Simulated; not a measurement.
# NdN6B3Eu4, PBE: a self-consistent calculation at fixed positions

Program: an electronic-structure code (development build), plane waves with its own PAW datasets. The cell is a known structure type with other elements put in, then strained and with its atoms displaced. It was generated, and needn't be a real material.

## Input

Lengths are in Å, energies in eV and positions fractional. Keys for the starting density, mixing and convergence are left out.

```yaml
crystal:
  lattice:
    - [-4.047667, 3.823433, 3.966611]
    - [3.83944, -3.943796, 3.878747]
    - [4.048071, 3.944201, -4.086974]
  atoms:
    - { symbol: Nd, position: [0.973297, 0.969748, 0.980046] }
    - { symbol: "N", position: [0.981739, 0.29006, 0.323061] }
    - { symbol: "N", position: [0.336567, 0.010759, 0.328959] }
    - { symbol: "N", position: [0.971881, 0.676196, 0.67371] }
    - { symbol: "N", position: [0.69439, 0.99843, 0.687368] }
    - { symbol: "N", position: [0.298889, 0.317359, 0.003057] }
    - { symbol: "N", position: [0.688987, 0.700047, 0.001397] }
    - { symbol: B, position: [0.996485, 0.51292, 0.503834] }
    - { symbol: B, position: [0.48996, 0.996689, 0.500269] }
    - { symbol: B, position: [0.496033, 0.513506, 0.997074] }
    - { symbol: Eu, position: [0.492164, 0.493619, 0.498238] }
    - { symbol: Eu, position: [0.50727, 0.997533, 0.002715] }
    - { symbol: Eu, position: [0.005092, 0.022773, 0.51042] }
    - { symbol: Eu, position: [0.984726, 0.493934, 0.996059] }
kpoints:
  mp_grid: { grid: [4, 4, 3], shift: [0.0, 0.0, 0.0] }
magnetization:
  spin_polarized: false
scf:
  occupations: { method: fermi_dirac }
  lower_state_search: "off"
hamiltonian:
  pseudopotentials: { kind: paw }
  xc: pbe
basis:
  ecutwfc: 420
```

## Result

- Free energy: -45152.5663 eV per cell, -3225.1833 eV per atom (its zero depends on the PAW datasets)
- Energy extrapolated to zero smearing: -45150.7463 eV per cell
- Valence electrons: 121
- k-points at the start of the run: 26
- Spin: not polarised

Electrons near each atom are the smooth valence density's integral over a sphere (radii in Å: Nd 1.40, N 1.02, B 1.15, Eu 1.40). The spheres may overlap, only waves up to 11 Å⁻¹ are summed, and the values aren't ionic charges.

| Atom | Electrons |
|---|---|
| Nd 1 | 11.81 |
| N 2 | 4.83 |
| N 3 | 5.04 |
| N 4 | 4.96 |
| N 5 | 4.89 |
| N 6 | 4.78 |
| N 7 | 4.95 |
| B 8 | 3.50 |
| B 9 | 3.90 |
| B 10 | 3.31 |
| Eu 11 | 14.74 |
| Eu 12 | 14.72 |
| Eu 13 | 14.71 |
| Eu 14 | 14.73 |

Long-wave Fourier components of the smooth valence density, as its integral over the cell times exp(-iG·r), in electrons:

| h k l | d, Å | Re | Im |
|---|---|---|---|
| 1 0 -1 | 5.709 | 11.0 | 0.91 |
| 0 1 -1 | 5.602 | 10.9 | 3.42 |
| 1 -1 0 | 5.534 | 11.1 | 2.38 |
| 0 0 1 | 5.527 | 9.62 | 2.39 |
| 1 0 0 | 5.432 | 10.4 | 4.04 |
| 0 1 0 | 5.414 | 10.9 | -0.77 |
| 1 -1 -1 | 3.940 | -22.4 | -2.21 |
| 1 1 -1 | 3.917 | -23.2 | 2.60 |
| 1 -1 1 | 3.882 | -22.0 | 2.25 |
| 1 1 -2 | 3.289 | -6.56 | -0.99 |
| 1 0 -2 | 3.280 | -4.37 | 0.00 |
| 2 -1 -1 | 3.248 | -4.48 | -4.21 |
| 0 1 -2 | 3.243 | -5.67 | -0.50 |
| 2 0 -1 | 3.220 | -6.13 | 0.46 |

This state isn't known to be the ground state.
